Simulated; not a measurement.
# Ho2Ni4, r2SCAN +U: a self-consistent calculation at fixed positions

Program: an electronic-structure code (development build), plane waves with its own PAW datasets. The cell matches entry 1538295 of the Crystallography Open Database, at 1.011 times its volume per atom.

## Input

Lengths are in Å, energies in eV and positions fractional. Keys for the starting density, mixing and convergence are left out.

```yaml
crystal:
  lattice:
    - [0.0, 3.57901789, 3.57901789]
    - [3.57901789, 0.0, 3.57901789]
    - [3.57901789, 3.57901789, 0.0]
  atoms:
    - { symbol: Ho, position: [0.0, 0.0, 0.0] }
    - { symbol: Ho, position: [0.25, 0.25, 0.25] }
    - { symbol: Ni, position: [0.625, 0.625, 0.625] }
    - { symbol: Ni, position: [0.125, 0.625, 0.625] }
    - { symbol: Ni, position: [0.625, 0.625, 0.125] }
    - { symbol: Ni, position: [0.625, 0.125, 0.625] }
kpoints:
  mp_grid: { grid: [4, 4, 4], shift: [0.0, 0.0, 0.0] }
magnetization:
  spin_polarized: true
scf:
  occupations: { method: gaussian, width: 0.2016 }
hamiltonian:
  pseudopotentials: { kind: paw }
  xc: r2scan
  hubbard:
    projectors: all-electron-ortho-atomic
    sites: [{ species: Ho, l: f, u_eff: 4.15 }]
basis:
  ecutwfc: 500
```

## Result

- Free energy: -46047.2967 eV per cell, -7674.5494 eV per atom (its zero depends on the PAW datasets)
- Energy extrapolated to zero smearing: -46047.2654 eV per cell
- Valence electrons: 114
- k-points at the start of the run: 36 (the crystal's symmetry wasn't imposed)
- Spin: collinear
- Total spin moment of the cell: about 8.1 μB

Electrons near each atom are the smooth valence density's integral over a sphere (radii in Å: Ho 1.40, Ni 1.38). The spheres may overlap, only waves up to 11 Å⁻¹ are summed, and the values aren't ionic charges. The spin moments are the program's own, from other spheres that don't overlap.

| Atom | Electrons | Spin moment, μB |
|---|---|---|
| Ho 1 | 18.90 | 4.15 |
| Ho 2 | 18.90 | 4.15 |
| Ni 3 | 17.80 | -0.18 |
| Ni 4 | 17.80 | -0.18 |
| Ni 5 | 17.80 | -0.17 |
| Ni 6 | 17.81 | -0.17 |

Long-wave Fourier components of the smooth valence density, as its integral over the cell times exp(-iG·r), in electrons:

| h k l | d, Å | Re | Im |
|---|---|---|---|
| 0 0 1 | 4.133 | -5.76 | 5.76 |
| 0 1 0 | 4.133 | -5.75 | 5.76 |
| 1 0 0 | 4.133 | -5.76 | 5.76 |
| 1 1 1 | 4.133 | -5.76 | -5.76 |
| 0 1 -1 | 2.531 | 23.4 | 0.00 |
| 1 0 -1 | 2.531 | 23.4 | 0.00 |
| 1 1 2 | 2.531 | 23.4 | 0.00 |
| 1 2 1 | 2.531 | 23.4 | 0.00 |
| 1 -1 0 | 2.531 | 23.4 | 0.00 |
| 2 1 1 | 2.531 | 23.4 | 0.00 |
| 0 1 2 | 2.158 | 25.8 | 25.8 |
| 0 2 1 | 2.158 | 25.8 | 25.8 |
| 1 0 2 | 2.158 | 25.8 | 25.8 |
| 1 1 -1 | 2.158 | 25.8 | -25.8 |

This state isn't known to be the ground state. An open f shell has many self-consistent states, and a run often ends in a higher one.
